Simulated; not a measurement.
# Ca8O8, PBE +U: a self-consistent calculation at fixed positions

Program: an electronic-structure code (development build), plane waves with its own PAW datasets. The cell is a crystal's, with a point defect. It was generated, and needn't be a real material.

## Input

Lengths are in Å, energies in eV and positions fractional. Keys for the starting density, mixing and convergence are left out.

```yaml
crystal:
  lattice:
    - [0.0, 4.79294727, 4.79294727]
    - [4.79294727, 0.0, 4.79294727]
    - [4.79294727, 4.79294727, 0.0]
  atoms:
    - { symbol: Ca, position: [0.0, 0.0, 0.0] }
    - { symbol: Ca, position: [0.009097451, 0.009097451, 0.490902549] }
    - { symbol: Ca, position: [0.009097451, 0.490902549, 0.009097451] }
    - { symbol: Ca, position: [0.009097451, 0.490902549, 0.490902549] }
    - { symbol: Ca, position: [0.490902549, 0.009097451, 0.009097451] }
    - { symbol: Ca, position: [0.490902549, 0.009097451, 0.490902549] }
    - { symbol: Ca, position: [0.490902549, 0.490902549, 0.009097451] }
    - { symbol: Ca, position: [0.5, 0.5, 0.5] }
    - { symbol: O, position: [0.25, 0.25, 0.25] }
    - { symbol: O, position: [0.25, 0.25, 0.75] }
    - { symbol: O, position: [0.25, 0.75, 0.25] }
    - { symbol: O, position: [0.25, 0.75, 0.75] }
    - { symbol: O, position: [0.75, 0.25, 0.25] }
    - { symbol: O, position: [0.75, 0.25, 0.75] }
    - { symbol: O, position: [0.75, 0.75, 0.25] }
    - { symbol: O, position: [0.75, 0.75, 0.75], spin: 1.0 }
kpoints:
  mp_grid: { grid: [3, 3, 3], shift: [0.0, 0.0, 0.0] }
magnetization:
  spin_polarized: true
scf:
  occupations: { method: fermi_dirac, width: 0.0346 }
hamiltonian:
  pseudopotentials: { kind: paw }
  xc: pbe
  hubbard:
    projectors: all-electron-ortho-atomic
    sites: [{ species: O, l: p, u_eff: 6.34 }]
basis:
  ecutwfc: 420
total_charge: 1
```

## Result

- Free energy: -19097.1895 eV per cell, -1193.5743 eV per atom (its zero depends on the PAW datasets)
- Energy extrapolated to zero smearing: -19097.1895 eV per cell
- Valence electrons: 127
- k-points at the start of the run: 14 (the crystal's symmetry wasn't imposed)
- Spin: collinear
- Total spin moment of the cell: about 1.0 μB

Electrons near each atom are the smooth valence density's integral over a sphere (radii in Å: Ca 1.40, O 0.95). The spheres may overlap, only waves up to 11 Å⁻¹ are summed, and the values aren't ionic charges. The spin moments are the program's own, from other spheres that don't overlap.

| Atom | Electrons | Spin moment, μB |
|---|---|---|
| Ca 1 | 8.60 | 0.00 |
| Ca 2 | 8.60 | 0.00 |
| Ca 3 | 8.60 | 0.00 |
| Ca 4 | 8.60 | 0.00 |
| Ca 5 | 8.60 | 0.00 |
| Ca 6 | 8.60 | 0.00 |
| Ca 7 | 8.60 | 0.00 |
| Ca 8 | 8.60 | 0.00 |
| O 9 | 5.80 | 0.01 |
| O 10 | 5.74 | 0.01 |
| O 11 | 5.74 | 0.01 |
| O 12 | 5.74 | 0.01 |
| O 13 | 5.74 | 0.00 |
| O 14 | 5.74 | 0.00 |
| O 15 | 5.74 | 0.00 |
| O 16 | 5.47 | 0.88 |

Long-wave Fourier components of the smooth valence density, as its integral over the cell times exp(-iG·r), in electrons:

| h k l | d, Å | Re | Im |
|---|---|---|---|
| 0 0 1 | 5.534 | 0.00 | -3.05 |
| 0 1 0 | 5.534 | 0.00 | -3.05 |
| 1 0 0 | 5.534 | 0.00 | -2.96 |
| 1 1 1 | 5.534 | 0.00 | 3.05 |
| 0 1 1 | 4.793 | 0.35 | 0.00 |
| 1 0 1 | 4.793 | 0.35 | 0.00 |
| 1 1 0 | 4.793 | 0.35 | 0.00 |
| 0 1 -1 | 3.389 | -0.22 | 0.00 |
| 1 0 -1 | 3.389 | -0.05 | 0.00 |
| 1 1 2 | 3.389 | -0.22 | 0.00 |
| 1 2 1 | 3.389 | -0.22 | 0.00 |
| 1 -1 0 | 3.389 | -0.05 | 0.00 |
| 2 1 1 | 3.389 | -0.05 | 0.00 |
| 0 1 2 | 2.890 | 0.00 | -0.35 |

This state isn't known to be the ground state.
